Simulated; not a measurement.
# CsS3, r2SCAN: a self-consistent calculation at fixed positions

Program: an electronic-structure code (development build), plane waves with its own PAW datasets. The system is an isolated atom, molecule or cluster in a periodic box.

## Input

Lengths are in Å, energies in eV and positions fractional. Keys for the starting density, mixing and convergence are left out.

```yaml
crystal:
  lattice:
    - [14.788906, 0.0, 0.0]
    - [0.0, 14.788906, 0.0]
    - [0.0, 0.0, 14.788906]
  atoms:
    - { symbol: Cs, position: [0.5, 0.5, 0.5] }
    - { symbol: S, position: [0.711016005, 0.5, 0.5] }
    - { symbol: S, position: [0.394491997, 0.682745221, 0.5] }
    - { symbol: S, position: [0.394491997, 0.317254779, 0.5] }
kpoints:
  mp_grid: { grid: [1, 1, 1], shift: [0.0, 0.0, 0.0] }
magnetization:
  spin_polarized: false
scf:
  occupations: { method: fermi_dirac }
  lower_state_search: "off"
hamiltonian:
  pseudopotentials: { kind: paw }
  xc: r2scan
basis:
  ecutwfc: 500
```

## Result

- Free energy: -8395.7117 eV per cell, -2098.9279 eV per atom (its zero depends on the PAW datasets)
- Energy extrapolated to zero smearing: -8395.2788 eV per cell
- Valence electrons: 27
- k-points at the start of the run: 1
- Spin: not polarised

Electrons near each atom are the smooth valence density's integral over a sphere (radii in Å: Cs 1.40, S 1.32). The spheres may overlap, only waves up to 11 Å⁻¹ are summed, and the values aren't ionic charges.

| Atom | Electrons |
|---|---|
| Cs 1 | 6.67 |
| S 2 | 4.83 |
| S 3 | 4.83 |
| S 4 | 4.83 |

Long-wave Fourier components of the smooth valence density, as its integral over the cell times exp(-iG·r), in electrons:

| h k l | d, Å | Re | Im |
|---|---|---|---|
| 0 0 1 | 14.789 | -25.9 | 0.00 |
| 0 1 0 | 14.789 | -18.9 | 0.00 |
| 1 0 0 | 14.789 | -18.9 | -1.54 |
| 0 1 1 | 10.457 | 18.2 | 0.00 |
| 0 1 -1 | 10.457 | 18.2 | 0.00 |
| 1 0 1 | 10.457 | 18.2 | 1.48 |
| 1 0 -1 | 10.457 | 18.2 | 1.48 |
| 1 1 0 | 10.457 | 12.8 | -2.66 |
| 1 -1 0 | 10.457 | 12.8 | -2.66 |
| 1 1 1 | 8.538 | -12.3 | 2.55 |
| 1 1 -1 | 8.538 | -12.3 | 2.55 |
| 1 -1 1 | 8.538 | -12.3 | 2.55 |
| 1 -1 -1 | 8.538 | -12.3 | 2.55 |
| 0 0 2 | 7.394 | 23.0 | 0.00 |

This state isn't known to be the ground state.
